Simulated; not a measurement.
# Yb6Sn10, PBE: a self-consistent calculation at fixed positions

Program: an electronic-structure code (development build), plane waves with its own PAW datasets. The cell is strained, with displaced atoms. It was generated, and needn't be a real material.

## Input

Lengths are in Å, energies in eV and positions fractional. Keys for the starting density, mixing and convergence are left out.

```yaml
crystal:
  lattice:
    - [5.088781, 4.050516, -0.082577]
    - [5.013155, -3.956136, 0.024431]
    - [0.059183, 0.13593, -10.342739]
  atoms:
    - { symbol: Yb, position: [0.123266, 0.876344, 0.752784] }
    - { symbol: Yb, position: [0.889405, 0.104997, 0.245287] }
    - { symbol: Yb, position: [0.29199, 0.290816, 0.994603] }
    - { symbol: Yb, position: [0.701098, 0.703829, 0.500704] }
    - { symbol: Yb, position: [0.709569, 0.698709, 0.997455] }
    - { symbol: Yb, position: [0.29596, 0.302624, 0.507824] }
    - { symbol: Sn, position: [0.009285, 0.420558, 0.746834] }
    - { symbol: Sn, position: [0.005124, 0.565276, 0.249567] }
    - { symbol: Sn, position: [0.411754, 0.985985, 0.253912] }
    - { symbol: Sn, position: [0.561256, 0.014386, 0.750933] }
    - { symbol: Sn, position: [0.793851, 0.205124, 0.546959] }
    - { symbol: Sn, position: [0.194624, 0.81826, 0.058976] }
    - { symbol: Sn, position: [0.20078, 0.806522, 0.459316] }
    - { symbol: Sn, position: [0.795199, 0.182461, 0.96004] }
    - { symbol: Sn, position: [0.516962, 0.48235, 0.74914] }
    - { symbol: Sn, position: [0.468381, 0.523039, 0.252799] }
kpoints:
  mp_grid: { grid: [3, 3, 2], shift: [0.0, 0.0, 0.5] }
magnetization:
  spin_polarized: false
scf:
  occupations: { method: fermi_dirac }
  lower_state_search: "off"
hamiltonian:
  pseudopotentials: { kind: paw }
  xc: pbe
basis:
  ecutwfc: 420
```

## Result

- Free energy: -143020.1983 eV per cell, -8938.7624 eV per atom (its zero depends on the PAW datasets)
- Energy extrapolated to zero smearing: -143019.9508 eV per cell
- Valence electrons: 284
- k-points at the start of the run: 9
- Spin: not polarised

Electrons near each atom are the smooth valence density's integral over a sphere (radii in Å: Yb 1.40, Sn 1.40). The spheres may overlap, only waves up to 11 Å⁻¹ are summed, and the values aren't ionic charges.

| Atom | Electrons |
|---|---|
| Yb 1 | 22.05 |
| Yb 2 | 22.07 |
| Yb 3 | 22.03 |
| Yb 4 | 22.03 |
| Yb 5 | 22.01 |
| Yb 6 | 22.06 |
| Sn 7 | 12.31 |
| Sn 8 | 12.31 |
| Sn 9 | 12.36 |
| Sn 10 | 12.33 |
| Sn 11 | 12.32 |
| Sn 12 | 12.38 |
| Sn 13 | 12.34 |
| Sn 14 | 12.32 |
| Sn 15 | 12.33 |
| Sn 16 | 12.32 |

Long-wave Fourier components of the smooth valence density, as its integral over the cell times exp(-iG·r), in electrons:

| h k l | d, Å | Re | Im |
|---|---|---|---|
| 0 0 1 | 10.339 | 0.00 | 1.40 |
| 1 0 0 | 6.330 | 1.55 | -5.02 |
| 0 1 0 | 6.217 | 2.91 | 0.86 |
| 1 0 1 | 5.467 | 5.88 | -2.23 |
| 0 1 -1 | 5.360 | 2.67 | 1.49 |
| 1 0 -1 | 5.333 | -0.04 | 4.51 |
| 0 1 1 | 5.296 | 5.15 | -3.47 |
| 0 0 2 | 5.170 | 10.6 | -3.17 |
| 1 1 0 | 5.050 | 0.42 | -0.55 |
| 1 1 1 | 4.558 | -3.15 | -3.43 |
| 1 1 -1 | 4.518 | 1.84 | 3.53 |
| 1 0 2 | 4.060 | -21.8 | 3.21 |
| 0 1 -2 | 4.002 | -19.0 | -2.10 |
| 1 -1 0 | 4.002 | 31.5 | -0.93 |

This state isn't known to be the ground state.
